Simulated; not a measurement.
# Cs2O4H6, PBE: a self-consistent calculation at fixed positions

Program: an electronic-structure code (development build), plane waves with its own PAW datasets. The cell is strained, with displaced atoms. It was generated, and needn't be a real material.

## Input

Lengths are in Å, energies in eV and positions fractional. Keys for the starting density, mixing and convergence are left out.

```yaml
crystal:
  lattice:
    - [0.087526, 4.390779, -0.046689]
    - [4.474237, 0.087526, 0.02579]
    - [2.235359, 2.321562, -8.124155]
  atoms:
    - { symbol: Cs, position: [0.868431, 0.138679, 0.756838] }
    - { symbol: Cs, position: [0.185528, 0.891242, 0.249409] }
    - { symbol: O, position: [0.732799, 0.436844, 0.100772] }
    - { symbol: O, position: [0.492279, 0.725835, 0.596086] }
    - { symbol: O, position: [0.300931, 0.542013, 0.909252] }
    - { symbol: O, position: [0.534473, 0.289268, 0.419147] }
    - { symbol: H, position: [0.613101, 0.392306, 0.257329] }
    - { symbol: H, position: [0.378456, 0.612836, 0.753968] }
    - { symbol: H, position: [0.498342, 0.511998, 0.015109] }
    - { symbol: H, position: [0.497719, 0.014814, 0.511404] }
    - { symbol: H, position: [0.94897, 0.49966, 0.002099] }
    - { symbol: H, position: [0.487015, 0.475222, 0.502115] }
kpoints:
  mp_grid: { grid: [4, 4, 3], shift: [0.5, 0.0, 0.5] }
magnetization:
  spin_polarized: false
scf:
  occupations: { method: fermi_dirac, width: 0.0104 }
  lower_state_search: "off"
hamiltonian:
  pseudopotentials: { kind: paw }
  xc: pbe
basis:
  ecutwfc: 420
```

## Result

- Free energy: -13708.5389 eV per cell, -1142.3782 eV per atom (its zero depends on the PAW datasets)
- Energy extrapolated to zero smearing: -13708.5389 eV per cell
- Valence electrons: 48
- k-points at the start of the run: 24
- Spin: not polarised

Electrons near each atom are the smooth valence density's integral over a sphere (radii in Å: Cs 1.40, O 0.95, H 0.66). The spheres may overlap, only waves up to 11 Å⁻¹ are summed, and the values aren't ionic charges.

| Atom | Electrons |
|---|---|
| Cs 1 | 6.69 |
| Cs 2 | 6.69 |
| O 3 | 5.79 |
| O 4 | 5.66 |
| O 5 | 5.65 |
| O 6 | 5.74 |
| H 7 | 0.66 |
| H 8 | 0.71 |
| H 9 | 0.56 |
| H 10 | 0.68 |
| H 11 | 0.83 |
| H 12 | 0.65 |

Long-wave Fourier components of the smooth valence density, as its integral over the cell times exp(-iG·r), in electrons:

| h k l | d, Å | Re | Im |
|---|---|---|---|
| 0 0 1 | 8.112 | 0.03 | 0.26 |
| 0 1 0 | 4.324 | -7.42 | -1.26 |
| 0 1 1 | 4.298 | -9.04 | -0.55 |
| 1 0 1 | 4.258 | 7.72 | -0.14 |
| 1 0 0 | 4.213 | -9.83 | 0.26 |
| 0 0 2 | 4.056 | 0.32 | -0.47 |
| 0 1 -1 | 3.466 | -4.70 | -0.14 |
| 1 0 2 | 3.443 | -1.92 | 0.75 |
| 0 1 2 | 3.426 | -3.93 | -0.57 |
| 1 0 -1 | 3.373 | 6.95 | -0.53 |
| 1 1 1 | 3.196 | 0.27 | -0.33 |
| 1 -1 0 | 3.071 | -1.51 | 0.09 |
| 1 1 2 | 2.980 | -18.2 | 3.77 |
| 1 1 0 | 2.966 | 14.1 | -2.13 |

This state isn't known to be the ground state.
